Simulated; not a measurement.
# Cu3SmB2, r2SCAN +U: a self-consistent calculation at fixed positions

Program: an electronic-structure code (development build), plane waves with its own PAW datasets. The cell is a known structure type with other elements put in, at an estimated volume. It was generated, and needn't be a real material.

## Input

Lengths are in Å, energies in eV and positions fractional. Keys for the starting density, mixing and convergence are left out.

```yaml
crystal:
  lattice:
    - [5.18789767, 0.0, 0.0]
    - [-2.59394834, 4.4928512, 0.0]
    - [0.0, 0.0, 3.04065602]
  atoms:
    - { symbol: Cu, position: [0.5, 0.0, 0.5] }
    - { symbol: Cu, position: [0.5, 0.5, 0.5] }
    - { symbol: Cu, position: [0.0, 0.5, 0.5] }
    - { symbol: Sm, position: [0.0, 0.0, 0.0] }
    - { symbol: B, position: [0.3333, 0.6667, 0.0] }
    - { symbol: B, position: [0.6666, 0.3333, 0.0] }
kpoints:
  mp_grid: { grid: [4, 4, 6], shift: [0.0, 0.0, 0.5] }
magnetization:
  spin_polarized: true
scf:
  occupations: { method: fermi_dirac }
hamiltonian:
  pseudopotentials: { kind: paw }
  xc: r2scan
  hubbard:
    projectors: all-electron-ortho-atomic
    sites:
      - { species: Cu, l: d, u_eff: 4.66 }
      - { species: Sm, l: f, u_eff: 2.2 }
basis:
  ecutwfc: 500
```

## Result

- Free energy: -28461.3301 eV per cell, -4743.5550 eV per atom (its zero depends on the PAW datasets)
- Energy extrapolated to zero smearing: -28461.2695 eV per cell
- Valence electrons: 79
- k-points at the start of the run: 21
- Spin: collinear
- Total spin moment of the cell: about 6.2 μB

Electrons near each atom are the smooth valence density's integral over a sphere (radii in Å: Cu 1.40, Sm 1.40, B 1.15). The spheres may overlap, only waves up to 11 Å⁻¹ are summed, and the values aren't ionic charges. The spin moments are the program's own, from other spheres that don't overlap.

| Atom | Electrons | Spin moment, μB |
|---|---|---|
| Cu 1 | 19.22 | 0.03 |
| Cu 2 | 19.21 | 0.03 |
| Cu 3 | 19.21 | 0.03 |
| Sm 4 | 13.90 | 5.61 |
| B 5 | 2.74 | 0.01 |
| B 6 | 2.74 | 0.01 |

Long-wave Fourier components of the smooth valence density, as its integral over the cell times exp(-iG·r), in electrons:

| h k l | d, Å | Re | Im |
|---|---|---|---|
| 0 1 0 | 4.493 | -7.07 | 0.00 |
| 1 -1 0 | 4.493 | -7.07 | 0.00 |
| 1 0 0 | 4.493 | -7.07 | 0.00 |
| 0 0 1 | 3.041 | -32.5 | 0.00 |
| 1 -2 0 | 2.594 | -4.17 | 0.00 |
| 1 1 0 | 2.594 | -4.17 | 0.00 |
| 2 -1 0 | 2.594 | -4.16 | 0.00 |
| 0 1 1 | 2.518 | 19.5 | 0.00 |
| 0 1 -1 | 2.518 | 19.5 | 0.00 |
| 1 0 1 | 2.518 | 19.5 | 0.00 |
| 1 0 -1 | 2.518 | 19.5 | 0.00 |
| 1 -1 1 | 2.518 | 19.5 | 0.00 |
| 1 -1 -1 | 2.518 | 19.5 | 0.00 |
| 0 2 0 | 2.246 | 42.6 | 0.00 |

This state isn't known to be the ground state. An open f shell has many self-consistent states, and a run often ends in a higher one.
